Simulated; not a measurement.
# Co4Se8, PBE: a self-consistent calculation at fixed positions

Program: an electronic-structure code (development build), plane waves with its own PAW datasets. The cell is a known structure type with other elements put in, then strained and with its atoms displaced. It was generated, and needn't be a real material.

## Input

Lengths are in Å, energies in eV and positions fractional. Keys for the starting density, mixing and convergence are left out.

```yaml
crystal:
  lattice:
    - [5.787171, -0.039185, -0.051026]
    - [-0.039185, 5.947583, -0.042526]
    - [-0.051026, -0.042526, 6.015866]
  atoms:
    - { symbol: Co, position: [0.9523, 0.023858, 0.938801] }
    - { symbol: Co, position: [0.501557, 0.979696, 0.540227] }
    - { symbol: Co, position: [0.419785, 0.495918, 0.945172] }
    - { symbol: Co, position: [0.0055, 0.456968, 0.552979] }
    - { symbol: Se, position: [0.43987, 0.366958, 0.349023] }
    - { symbol: Se, position: [0.086045, 0.596936, 0.937727] }
    - { symbol: Se, position: [0.857834, 0.123315, 0.619277] }
    - { symbol: Se, position: [0.677298, 0.915998, 0.11915] }
    - { symbol: Se, position: [0.622393, 0.605173, 0.561677] }
    - { symbol: Se, position: [0.871806, 0.359368, 0.071736] }
    - { symbol: Se, position: [0.131227, 0.913447, 0.33648] }
    - { symbol: Se, position: [0.400583, 0.078497, 0.923914] }
kpoints:
  mp_grid: { grid: [3, 3, 3], shift: [0.5, 0.5, 0.0] }
magnetization:
  spin_polarized: false
scf:
  occupations: { method: fermi_dirac }
  lower_state_search: "off"
hamiltonian:
  pseudopotentials: { kind: paw }
  xc: pbe
basis:
  ecutwfc: 420
```

## Result

- Free energy: -64252.3677 eV per cell, -5354.3640 eV per atom (its zero depends on the PAW datasets)
- Energy extrapolated to zero smearing: -64252.1887 eV per cell
- Valence electrons: 196
- k-points at the start of the run: 14
- Spin: not polarised

Electrons near each atom are the smooth valence density's integral over a sphere (radii in Å: Co 1.39, Se 1.40). The spheres may overlap, only waves up to 11 Å⁻¹ are summed, and the values aren't ionic charges.

| Atom | Electrons |
|---|---|
| Co 1 | 17.64 |
| Co 2 | 16.84 |
| Co 3 | 16.88 |
| Co 4 | 16.62 |
| Se 5 | 15.25 |
| Se 6 | 15.81 |
| Se 7 | 15.53 |
| Se 8 | 15.49 |
| Se 9 | 15.35 |
| Se 10 | 15.54 |
| Se 11 | 14.97 |
| Se 12 | 15.26 |

Long-wave Fourier components of the smooth valence density, as the integral over the cell of the density times exp(-iG·r), in electrons:

| h k l | d, Å | Re | Im |
|---|---|---|---|
| 0 0 1 | 6.015 | 9.07 | 7.52 |
| 0 1 0 | 5.947 | 6.00 | -11.8 |
| 1 0 0 | 5.786 | 0.62 | 9.27 |
| 0 1 -1 | 4.260 | -0.94 | 1.35 |
| 1 0 -1 | 4.207 | 14.5 | -11.8 |
| 0 1 1 | 4.199 | 4.92 | -5.19 |
| 1 -1 0 | 4.175 | -6.92 | 13.7 |
| 1 0 1 | 4.134 | 7.63 | -0.63 |
| 1 1 0 | 4.119 | 2.61 | 5.99 |
| 1 1 -1 | 3.435 | 5.63 | 24.9 |
| 1 -1 -1 | 3.434 | 18.9 | 14.8 |
| 1 -1 1 | 3.426 | -9.19 | -1.54 |
| 1 1 1 | 3.364 | 13.4 | 16.1 |
| 0 0 2 | 3.007 | 61.2 | 1.62 |

This state isn't known to be the ground state. Spin polarisation was switched off, and a magnetic state may lie much lower.
